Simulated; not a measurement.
# Ru2O4, PBE: a self-consistent calculation at fixed positions

Program: an electronic-structure code (development build), plane waves with its own PAW datasets. The cell is strained, with displaced atoms. It was generated, and needn't be a real material.

## Input

Lengths are in Å, energies in eV and positions fractional. Keys for the starting density, mixing and convergence are left out.

```yaml
crystal:
  lattice:
    - [4.513488, -0.053411, -0.039308]
    - [-0.053411, 4.596343, -0.002824]
    - [-0.027099, -0.001947, 3.115272]
  atoms:
    - { symbol: Ru, position: [0.978752, 0.996918, 0.014451] }
    - { symbol: Ru, position: [0.503202, 0.457239, 0.485457] }
    - { symbol: O, position: [0.316051, 0.333963, 0.00111] }
    - { symbol: O, position: [0.211596, 0.78947, 0.457005] }
    - { symbol: O, position: [0.713824, 0.721017, 0.975478] }
    - { symbol: O, position: [0.814382, 0.17136, 0.509898] }
kpoints:
  mp_grid: { grid: [4, 4, 6], shift: [0.5, 0.0, 0.5] }
magnetization:
  spin_polarized: false
scf:
  occupations: { method: fermi_dirac, width: 0.071 }
  lower_state_search: "off"
hamiltonian:
  pseudopotentials: { kind: paw }
  xc: pbe
basis:
  ecutwfc: 420
```

## Result

- Free energy: -14021.5830 eV per cell, -2336.9305 eV per atom (its zero depends on the PAW datasets)
- Energy extrapolated to zero smearing: -14021.5483 eV per cell
- Valence electrons: 56
- k-points at the start of the run: 48
- Spin: not polarised

Electrons near each atom are the smooth valence density's integral over a sphere (radii in Å: Ru 1.40, O 0.95). The spheres may overlap, only waves up to 11 Å⁻¹ are summed, and the values aren't ionic charges.

| Atom | Electrons |
|---|---|
| Ru 1 | 16.16 |
| Ru 2 | 15.86 |
| O 3 | 5.81 |
| O 4 | 5.64 |
| O 5 | 5.78 |
| O 6 | 5.81 |

Long-wave Fourier components of the smooth valence density, as the integral over the cell of the density times exp(-iG·r), in electrons:

| h k l | d, Å | Re | Im |
|---|---|---|---|
| 0 1 0 | 4.595 | 0.65 | -1.89 |
| 1 0 0 | 4.512 | -0.08 | 1.88 |
| 1 -1 0 | 3.258 | 21.9 | 0.41 |
| 1 1 0 | 3.182 | 21.7 | 6.24 |
| 0 0 1 | 3.115 | 0.01 | -2.05 |
| 1 0 -1 | 2.584 | 13.1 | 1.46 |
| 0 1 -1 | 2.580 | 10.1 | 2.79 |
| 0 1 1 | 2.576 | 11.0 | 2.28 |
| 1 0 1 | 2.543 | 9.41 | 0.91 |
| 0 2 0 | 2.298 | 3.11 | 4.50 |
| 1 -1 -1 | 2.264 | 12.9 | 2.27 |
| 2 0 0 | 2.256 | 2.74 | 3.56 |
| 1 1 -1 | 2.241 | -12.2 | 2.97 |
| 1 -1 1 | 2.239 | 11.3 | 2.14 |

This state isn't known to be the ground state.
